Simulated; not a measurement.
# YPb, a composed functional: a self-consistent calculation at fixed positions

Program: an electronic-structure code (development build), plane waves with its own PAW datasets. The cell is a known structure type with other elements put in, then strained and with its atoms displaced. It was generated, and needn't be a real material.

## Input

Lengths are in Å, energies in eV and positions fractional. Keys for the starting density, mixing and convergence are left out.

```yaml
crystal:
  lattice:
    - [3.811352, -0.006315, -0.011452]
    - [-0.006315, 3.797651, 0.017013]
    - [-0.011452, 0.017013, 3.822848]
  atoms:
    - { symbol: "Y", position: [0.464281, 0.554866, 0.515171] }
    - { symbol: Pb, position: [0.002309, 0.91577, 0.869372] }
kpoints:
  mp_grid: { grid: [5, 5, 5], shift: [0.5, 0.5, 0.0] }
magnetization:
  spin_polarized: false
scf:
  occupations: { method: fermi_dirac }
  lower_state_search: "off"
hamiltonian:
  pseudopotentials: { kind: paw }
  xc: { exchange: { pbe: 0.22, slater: 0.78 }, correlation: pbesol }
basis:
  ecutwfc: 420
```

## Result

- Free energy: -15351.5017 eV per cell, -7675.7509 eV per atom (its zero depends on the PAW datasets)
- Energy extrapolated to zero smearing: -15351.4635 eV per cell
- Valence electrons: 25
- k-points at the start of the run: 63
- Spin: not polarised

Electrons near each atom are the smooth valence density's integral over a sphere (radii in Å: Y 1.40, Pb 1.40). The spheres may overlap, only waves up to 11 Å⁻¹ are summed, and the values aren't ionic charges.

| Atom | Electrons |
|---|---|
| Y 1 | 9.03 |
| Pb 2 | 12.30 |

Long-wave Fourier components of the smooth valence density, as its integral over the cell times exp(-iG·r), in electrons:

| h k l | d, Å | Re | Im |
|---|---|---|---|
| 0 0 1 | 3.823 | -0.29 | 7.51 |
| 1 0 0 | 3.811 | 2.84 | -1.62 |
| 0 1 0 | 3.797 | 1.79 | 6.99 |
| 1 0 -1 | 2.707 | 8.76 | -3.45 |
| 0 1 1 | 2.706 | 5.58 | 4.50 |
| 1 -1 0 | 2.695 | 9.43 | -0.96 |
| 1 0 1 | 2.691 | 9.06 | 5.31 |
| 1 1 0 | 2.686 | 10.2 | 2.68 |
| 0 1 -1 | 2.682 | 10.7 | -3.02 |
| 1 -1 -1 | 2.213 | -1.79 | -6.93 |
| 1 1 1 | 2.200 | -2.24 | 5.46 |
| 1 1 -1 | 2.195 | 1.27 | -1.38 |
| 1 -1 1 | 2.192 | 1.67 | -0.21 |
| 0 0 2 | 1.911 | 2.27 | 3.33 |

This state isn't known to be the ground state.
